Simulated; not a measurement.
# Ag2H6Rb2, PBE: a self-consistent calculation at fixed positions

Program: an electronic-structure code (development build), plane waves with its own PAW datasets. The cell is a slab in vacuum. It was generated, and needn't be a real material.

## Input

Lengths are in Å, energies in eV and positions fractional. Keys for the starting density, mixing and convergence are left out.

```yaml
crystal:
  lattice:
    - [6.026737, 0.0, 0.0]
    - [-2.881218, -5.281741, 0.0]
    - [0.0, 0.0, 20.75775767]
  atoms:
    - { symbol: Ag, position: [0.284859, 0.739901, 0.52437185] }
    - { symbol: Ag, position: [0.955444, 0.044064, 0.40948546] }
    - { symbol: H, position: [0.439129, 0.572094, 0.5823156] }
    - { symbol: H, position: [0.12455, 0.893088, 0.46479518] }
    - { symbol: Rb, position: [0.950796, 0.076544, 0.58155695] }
    - { symbol: Rb, position: [0.616126, 0.380266, 0.4673411] }
    - { symbol: H, position: [0.417964, 0.042869, 0.57765183] }
    - { symbol: H, position: [0.913448, 0.564342, 0.59051454] }
    - { symbol: H, position: [0.126855, 0.413619, 0.47461454] }
    - { symbol: H, position: [0.63973, 0.894822, 0.46129563] }
kpoints:
  mp_grid: { grid: [4, 4, 1], shift: [0.5, 0.5, 0.0] }
magnetization:
  spin_polarized: false
scf:
  occupations: { method: gaussian, width: 0.0481 }
  lower_state_search: "off"
hamiltonian:
  pseudopotentials: { kind: paw }
  xc: pbe
efield:
  axis: 3
  dipole_correction: true
  amplitude: 0.051
basis:
  ecutwfc: 420
```

## Result

- Free energy: -21807.1280 eV per cell, -2180.7128 eV per atom (its zero depends on the PAW datasets)
- Energy extrapolated to zero smearing: -21807.1246 eV per cell
- Valence electrons: 62
- k-points at the start of the run: 8
- Spin: not polarised

Electrons near each atom are the smooth valence density's integral over a sphere (radii in Å: Ag 1.40, H 0.66, Rb 1.40). The spheres may overlap, only waves up to 11 Å⁻¹ are summed, and the values aren't ionic charges.

| Atom | Electrons |
|---|---|
| Ag 1 | 17.91 |
| Ag 2 | 17.91 |
| H 3 | 0.53 |
| H 4 | 0.57 |
| Rb 5 | 7.45 |
| Rb 6 | 7.46 |
| H 7 | 0.56 |
| H 8 | 0.53 |
| H 9 | 0.56 |
| H 10 | 0.56 |

Long-wave Fourier components of the smooth valence density, as its integral over the cell times exp(-iG·r), in electrons:

| h k l | d, Å | Re | Im |
|---|---|---|---|
| 0 0 1 | 20.758 | -56.3 | -3.81 |
| 0 0 2 | 10.379 | 41.3 | 5.87 |
| 0 0 3 | 6.919 | -22.1 | -5.14 |
| 1 0 0 | 5.291 | 13.4 | -5.94 |
| 0 1 0 | 5.282 | 15.6 | 5.59 |
| 0 0 4 | 5.189 | 4.70 | 1.75 |
| 1 -1 0 | 5.178 | 2.58 | 11.5 |
| 1 0 1 | 5.127 | -5.48 | 1.38 |
| 1 0 -1 | 5.127 | -15.1 | 12.2 |
| 0 1 1 | 5.119 | -16.9 | -11.9 |
| 0 1 -1 | 5.119 | -8.11 | -0.91 |
| 1 -1 1 | 5.024 | 0.90 | -17.6 |
| 1 -1 -1 | 5.024 | -1.05 | -1.68 |
| 1 0 2 | 4.714 | -6.62 | -0.08 |

This state isn't known to be the ground state.
